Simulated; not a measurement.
# Pr2Te2, r2SCAN: a self-consistent calculation at fixed positions

Program: an electronic-structure code (development build), plane waves with its own PAW datasets. The cell is strained, with displaced atoms. It was generated, and needn't be a real material.

## Input

Lengths are in Å, energies in eV and positions fractional. Keys for the starting density, mixing and convergence are left out.

```yaml
crystal:
  lattice:
    - [-3.230117, 6.567527, 3.229243]
    - [3.147148, 0.012724, 3.120825]
    - [3.170425, 3.259194, -0.010553]
  atoms:
    - { symbol: Pr, position: [0.994914, 0.970519, 0.99319] }
    - { symbol: Pr, position: [0.500704, 0.519252, 0.006791] }
    - { symbol: Te, position: [0.248486, 0.735036, 0.502224] }
    - { symbol: Te, position: [0.728376, 0.257411, 0.486661] }
kpoints:
  mp_grid: { grid: [3, 5, 5], shift: [0.5, 0.5, 0.5] }
magnetization:
  spin_polarized: true
scf:
  occupations: { method: fermi_dirac }
hamiltonian:
  pseudopotentials: { kind: paw }
  xc: r2scan
basis:
  ecutwfc: 500
```

## Result

- Free energy: -27894.5141 eV per cell, -6973.6285 eV per atom (its zero depends on the PAW datasets)
- Energy extrapolated to zero smearing: -27894.4061 eV per cell
- Valence electrons: 58
- k-points at the start of the run: 38
- Spin: collinear
- Total spin moment of the cell: about 5.3 μB

Electrons near each atom are the smooth valence density's integral over a sphere (radii in Å: Pr 1.40, Te 1.40). The spheres may overlap, only waves up to 11 Å⁻¹ are summed, and the values aren't ionic charges. The spin moments are the program's own, from other spheres that don't overlap.

| Atom | Electrons | Spin moment, μB |
|---|---|---|
| Pr 1 | 10.47 | 2.50 |
| Pr 2 | 10.51 | 2.44 |
| Te 3 | 14.30 | -0.04 |
| Te 4 | 14.32 | -0.04 |

Long-wave Fourier components of the smooth valence density, as the integral over the cell of the density times exp(-iG·r), in electrons:

| h k l | d, Å | Re | Im |
|---|---|---|---|
| 1 0 0 | 7.487 | -1.85 | 0.27 |
| 1 0 1 | 3.905 | 2.54 | 1.22 |
| 0 1 1 | 3.818 | 0.38 | 2.97 |
| 0 1 0 | 3.784 | -1.67 | 2.25 |
| 2 0 0 | 3.743 | -7.28 | -2.83 |
| 0 0 1 | 3.696 | -7.63 | -0.78 |
| 1 1 1 | 3.678 | -7.81 | -2.26 |
| 1 -1 0 | 3.659 | -7.58 | -1.34 |
| 2 0 1 | 3.268 | 32.3 | 3.93 |
| 1 -1 -1 | 3.179 | 31.8 | 0.06 |
| 1 1 0 | 3.152 | 31.5 | 2.44 |
| 2 1 1 | 2.950 | 1.76 | 2.99 |
| 2 -1 0 | 2.945 | 3.61 | -0.88 |
| 1 0 -1 | 2.930 | 0.26 | -0.28 |

This state isn't known to be the ground state. An open f shell has many self-consistent states, and a run often ends in a higher one.
